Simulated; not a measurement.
# B16N15C, r2SCAN: a self-consistent calculation at fixed positions

Program: an electronic-structure code (development build), plane waves with its own PAW datasets. The cell is a slab in vacuum. It was generated, and needn't be a real material.

## Input

Lengths are in Å, energies in eV and positions fractional. Keys for the starting density, mixing and convergence are left out.

```yaml
crystal:
  lattice:
    - [10.10824909, 0.0, 0.0]
    - [-5.05412455, 8.7540005, 0.0]
    - [0.0, 0.0, 12.0]
  atoms:
    - { symbol: B, position: [0.0, 0.0, 0.5] }
    - { symbol: B, position: [0.0, 0.25, 0.5] }
    - { symbol: B, position: [0.0, 0.5, 0.5] }
    - { symbol: B, position: [0.0, 0.75, 0.5] }
    - { symbol: B, position: [0.25, 0.0, 0.5] }
    - { symbol: B, position: [0.25, 0.25, 0.5] }
    - { symbol: B, position: [0.25, 0.5, 0.5] }
    - { symbol: B, position: [0.25, 0.75, 0.5] }
    - { symbol: B, position: [0.5, 0.0, 0.5] }
    - { symbol: B, position: [0.5, 0.25, 0.5] }
    - { symbol: B, position: [0.5, 0.5, 0.5] }
    - { symbol: B, position: [0.5, 0.75, 0.5] }
    - { symbol: B, position: [0.75, 0.0, 0.5] }
    - { symbol: B, position: [0.75, 0.25, 0.5] }
    - { symbol: B, position: [0.75, 0.5, 0.5] }
    - { symbol: B, position: [0.75, 0.75, 0.5] }
    - { symbol: "N", position: [0.083333333, 0.166666667, 0.5] }
    - { symbol: "N", position: [0.083333333, 0.416666667, 0.5] }
    - { symbol: "N", position: [0.083333333, 0.666666667, 0.5] }
    - { symbol: "N", position: [0.083333333, 0.916666667, 0.5] }
    - { symbol: "N", position: [0.333333333, 0.166666667, 0.5] }
    - { symbol: "N", position: [0.333333333, 0.416666667, 0.5] }
    - { symbol: "N", position: [0.333333333, 0.666666667, 0.5] }
    - { symbol: "N", position: [0.333333333, 0.916666667, 0.5] }
    - { symbol: "N", position: [0.583333333, 0.166666667, 0.5] }
    - { symbol: "N", position: [0.583333333, 0.416666667, 0.5] }
    - { symbol: "N", position: [0.583333333, 0.666666667, 0.5] }
    - { symbol: "N", position: [0.583333333, 0.916666667, 0.5] }
    - { symbol: "N", position: [0.833333333, 0.166666667, 0.5] }
    - { symbol: "N", position: [0.833333333, 0.416666667, 0.5] }
    - { symbol: "N", position: [0.833333333, 0.666666667, 0.5] }
    - { symbol: C, position: [0.833333333, 0.916666667, 0.5], spin: 1.0 }
kpoints:
  mp_grid: { grid: [2, 2, 1], shift: [0.0, 0.0, 0.0] }
magnetization:
  spin_polarized: true
scf:
  occupations: { method: fermi_dirac }
hamiltonian:
  pseudopotentials: { kind: paw }
  xc: r2scan
basis:
  ecutwfc: 500
```

## Result

- Free energy: -8567.5257 eV per cell, -267.7352 eV per atom (its zero depends on the PAW datasets)
- Energy extrapolated to zero smearing: -8567.5236 eV per cell
- Valence electrons: 127
- k-points at the start of the run: 2
- Spin: collinear
- Total spin moment of the cell: about 1.0 μB

Electrons near each atom are the smooth valence density's integral over a sphere (radii in Å: B 1.15, N 1.02, C 1.06). The spheres may overlap, only waves up to 11 Å⁻¹ are summed, and the values aren't ionic charges. The spin moments are the program's own, from other spheres that don't overlap.

| Atom | Electrons | Spin moment, μB |
|---|---|---|
| B 1 | 4.35 | 0.00 |
| B 2 | 4.36 | 0.00 |
| B 3 | 4.37 | 0.00 |
| B 4 | 4.36 | 0.00 |
| B 5 | 4.37 | 0.00 |
| B 6 | 4.37 | 0.00 |
| B 7 | 4.37 | 0.00 |
| B 8 | 4.37 | 0.00 |
| B 9 | 4.37 | 0.00 |
| B 10 | 4.37 | 0.00 |
| B 11 | 4.37 | 0.00 |
| B 12 | 4.36 | 0.00 |
| B 13 | 4.35 | 0.00 |
| B 14 | 4.37 | 0.00 |
| B 15 | 4.37 | 0.00 |
| B 16 | 4.35 | 0.00 |
| N 17 | 5.51 | 0.02 |
| N 18 | 5.51 | 0.01 |
| N 19 | 5.51 | 0.01 |
| N 20 | 5.51 | 0.02 |
| N 21 | 5.51 | 0.01 |
| N 22 | 5.52 | 0.00 |
| N 23 | 5.51 | 0.01 |
| N 24 | 5.52 | 0.00 |
| N 25 | 5.51 | 0.01 |
| N 26 | 5.51 | 0.01 |
| N 27 | 5.51 | 0.02 |
| N 28 | 5.51 | 0.02 |
| N 29 | 5.51 | 0.02 |
| N 30 | 5.52 | 0.00 |
| N 31 | 5.51 | 0.02 |
| C 32 | 4.60 | 0.21 |

Long-wave Fourier components of the smooth valence density, as its integral over the cell times exp(-iG·r), in electrons:

| h k l | d, Å | Re | Im |
|---|---|---|---|
| 0 0 1 | 12.000 | -122 | 0.00 |
| 1 0 0 | 8.754 | -0.49 | -0.84 |
| 1 -1 0 | 8.754 | -0.84 | -0.49 |
| 0 1 0 | 8.754 | -0.84 | -0.49 |
| 1 0 1 | 7.072 | 0.48 | 0.83 |
| 1 0 -1 | 7.072 | 0.48 | 0.83 |
| 1 -1 1 | 7.072 | 0.83 | 0.48 |
| 1 -1 -1 | 7.072 | 0.83 | 0.48 |
| 0 1 1 | 7.072 | 0.83 | 0.48 |
| 0 1 -1 | 7.072 | 0.83 | 0.48 |
| 0 0 2 | 6.000 | 110 | 0.00 |
| 2 -1 0 | 5.054 | 0.00 | -1.00 |
| 1 1 0 | 5.054 | 0.00 | -1.00 |
| 1 -2 0 | 5.054 | -1.00 | 0.00 |

This state isn't known to be the ground state.
